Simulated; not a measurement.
# Ca2Ti2O6, r2SCAN: a self-consistent calculation at fixed positions

Program: an electronic-structure code (development build), plane waves with its own PAW datasets. The cell matches entry 1011210 of the Crystallography Open Database, at 1.022 times its volume per atom.

## Input

Lengths are in Å, energies in eV and positions fractional. Keys for the starting density, mixing and convergence are left out.

```yaml
crystal:
  lattice:
    - [5.34061136, 0.0, 0.0]
    - [0.0, 5.40507744, 0.0]
    - [0.0, 0.0, -3.80450568]
  atoms:
    - { symbol: Ca, position: [0.0, 0.5, 0.0] }
    - { symbol: Ca, position: [0.5, 0.0, 0.0] }
    - { symbol: Ti, position: [0.0, 0.0, 0.5] }
    - { symbol: Ti, position: [0.5, 0.5, 0.5] }
    - { symbol: O, position: [0.0, 0.0, 0.0] }
    - { symbol: O, position: [0.5, 0.5, 0.0] }
    - { symbol: O, position: [0.25, 0.25, 0.5] }
    - { symbol: O, position: [0.75, 0.75, 0.5] }
    - { symbol: O, position: [0.25, 0.75, 0.5] }
    - { symbol: O, position: [0.75, 0.25, 0.5] }
kpoints:
  mp_grid: { grid: [4, 4, 5], shift: [0.0, 0.5, 0.5] }
magnetization:
  spin_polarized: false
scf:
  occupations: { method: fermi_dirac, width: 0.0114 }
hamiltonian:
  pseudopotentials: { kind: paw }
  xc: r2scan
basis:
  ecutwfc: 500
```

## Result

- Free energy: -12081.7081 eV per cell, -1208.1708 eV per atom (its zero depends on the PAW datasets)
- Energy extrapolated to zero smearing: -12081.7081 eV per cell
- Valence electrons: 80
- k-points at the start of the run: 18
- Spin: not polarised

Electrons near each atom are the smooth valence density's integral over a sphere (radii in Å: Ca 1.40, Ti 1.40, O 0.95). The spheres may overlap, only waves up to 11 Å⁻¹ are summed, and the values aren't ionic charges.

| Atom | Electrons |
|---|---|
| Ca 1 | 8.36 |
| Ca 2 | 8.36 |
| Ti 3 | 12.56 |
| Ti 4 | 12.56 |
| O 5 | 5.82 |
| O 6 | 5.82 |
| O 7 | 5.82 |
| O 8 | 5.82 |
| O 9 | 5.82 |
| O 10 | 5.82 |

Long-wave Fourier components of the smooth valence density, as the integral over the cell of the density times exp(-iG·r), in electrons:

| h k l | d, Å | Re | Im |
|---|---|---|---|
| 0 0 1 | 3.804 | -13.7 | 0.00 |
| 1 1 0 | 3.799 | 13.7 | 0.00 |
| 1 -1 0 | 3.799 | 13.7 | 0.00 |
| 0 2 0 | 2.703 | 14.8 | 0.00 |
| 1 1 1 | 2.688 | -14.7 | 0.00 |
| 1 1 -1 | 2.688 | -14.7 | 0.00 |
| 1 -1 1 | 2.688 | -14.7 | 0.00 |
| 1 -1 -1 | 2.688 | -14.7 | 0.00 |
| 2 0 0 | 2.670 | 14.6 | 0.00 |
| 0 2 1 | 2.203 | 18.3 | 0.00 |
| 0 2 -1 | 2.203 | 18.3 | 0.00 |
| 2 0 1 | 2.186 | 18.1 | 0.00 |
| 2 0 -1 | 2.186 | 18.1 | 0.00 |
| 0 0 2 | 1.902 | 32.6 | 0.00 |

This state isn't known to be the ground state.
